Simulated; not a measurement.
# Ag3Li4Pb2Ni2Al, PBE: a self-consistent calculation at fixed positions

Program: an electronic-structure code (development build), plane waves with its own PAW datasets. The cell is a stack of two films. It was generated, and needn't be a real material.

## Input

Lengths are in Å, energies in eV and positions fractional. Keys for the starting density, mixing and convergence are left out.

```yaml
crystal:
  lattice:
    - [4.489916, 0.014782, -0.007437]
    - [2.232156, -3.998608, -0.045058]
    - [-0.01963, 0.126002, 11.837042]
  atoms:
    - { symbol: Ag, position: [0.779156, 0.498098, 0.047339] }
    - { symbol: Ag, position: [0.120029, 0.868699, 0.378031] }
    - { symbol: Li, position: [0.457939, 0.169366, 0.212131] }
    - { symbol: Li, position: [0.79212, 0.504979, 0.555449] }
    - { symbol: Pb, position: [0.104236, 0.850975, 0.130202] }
    - { symbol: Pb, position: [0.464927, 0.164194, 0.459854] }
    - { symbol: Li, position: [0.836443, 0.449243, 0.294717] }
    - { symbol: Li, position: [0.127859, 0.831247, 0.624991] }
    - { symbol: Ni, position: [0.20281, 0.044242, 0.850163] }
    - { symbol: Ag, position: [0.482387, 0.363561, 0.932002] }
    - { symbol: Al, position: [0.513387, 0.36424, 0.72772] }
    - { symbol: Ni, position: [0.852306, 0.720491, 0.779207] }
kpoints:
  mp_grid: { grid: [5, 5, 2], shift: [0.5, 0.0, 0.0] }
magnetization:
  spin_polarized: false
scf:
  occupations: { method: fermi_dirac }
  lower_state_search: "off"
hamiltonian:
  pseudopotentials: { kind: paw }
  xc: pbe
basis:
  ecutwfc: 420
```

## Result

- Free energy: -59618.2083 eV per cell, -4968.1840 eV per atom (its zero depends on the PAW datasets)
- Energy extrapolated to zero smearing: -59618.1098 eV per cell
- Valence electrons: 136
- k-points at the start of the run: 26
- Spin: not polarised

Electrons near each atom are the smooth valence density's integral over a sphere (radii in Å: Ag 1.40, Li 1.40, Pb 1.40, Ni 1.38, Al 1.40). The spheres may overlap, only waves up to 11 Å⁻¹ are summed, and the values aren't ionic charges.

| Atom | Electrons |
|---|---|
| Ag 1 | 18.39 |
| Ag 2 | 18.17 |
| Li 3 | 2.74 |
| Li 4 | 2.74 |
| Pb 5 | 12.15 |
| Pb 6 | 12.17 |
| Li 7 | 2.73 |
| Li 8 | 2.86 |
| Ni 9 | 17.24 |
| Ag 10 | 18.43 |
| Al 11 | 2.07 |
| Ni 12 | 17.30 |

Long-wave Fourier components of the smooth valence density, as its integral over the cell times exp(-iG·r), in electrons:

| h k l | d, Å | Re | Im |
|---|---|---|---|
| 0 0 1 | 11.835 | 25.7 | 8.16 |
| 0 0 2 | 5.918 | 10.2 | 31.5 |
| 0 1 0 | 4.005 | 5.04 | 8.34 |
| 0 0 3 | 3.945 | -12.0 | -23.8 |
| 1 0 0 | 3.928 | 10.5 | -5.53 |
| 1 1 0 | 3.906 | 10.1 | -1.59 |
| 0 1 -1 | 3.818 | -21.7 | -3.79 |
| 0 1 1 | 3.770 | -19.1 | -8.86 |
| 1 0 1 | 3.736 | -7.83 | 6.08 |
| 1 1 -1 | 3.724 | 3.55 | 6.39 |
| 1 0 -1 | 3.720 | 2.75 | 13.3 |
| 1 1 1 | 3.695 | 3.03 | -33.1 |
| 0 1 -2 | 3.350 | -23.1 | -40.9 |
| 0 1 2 | 3.285 | -7.65 | -4.03 |

This state isn't known to be the ground state.
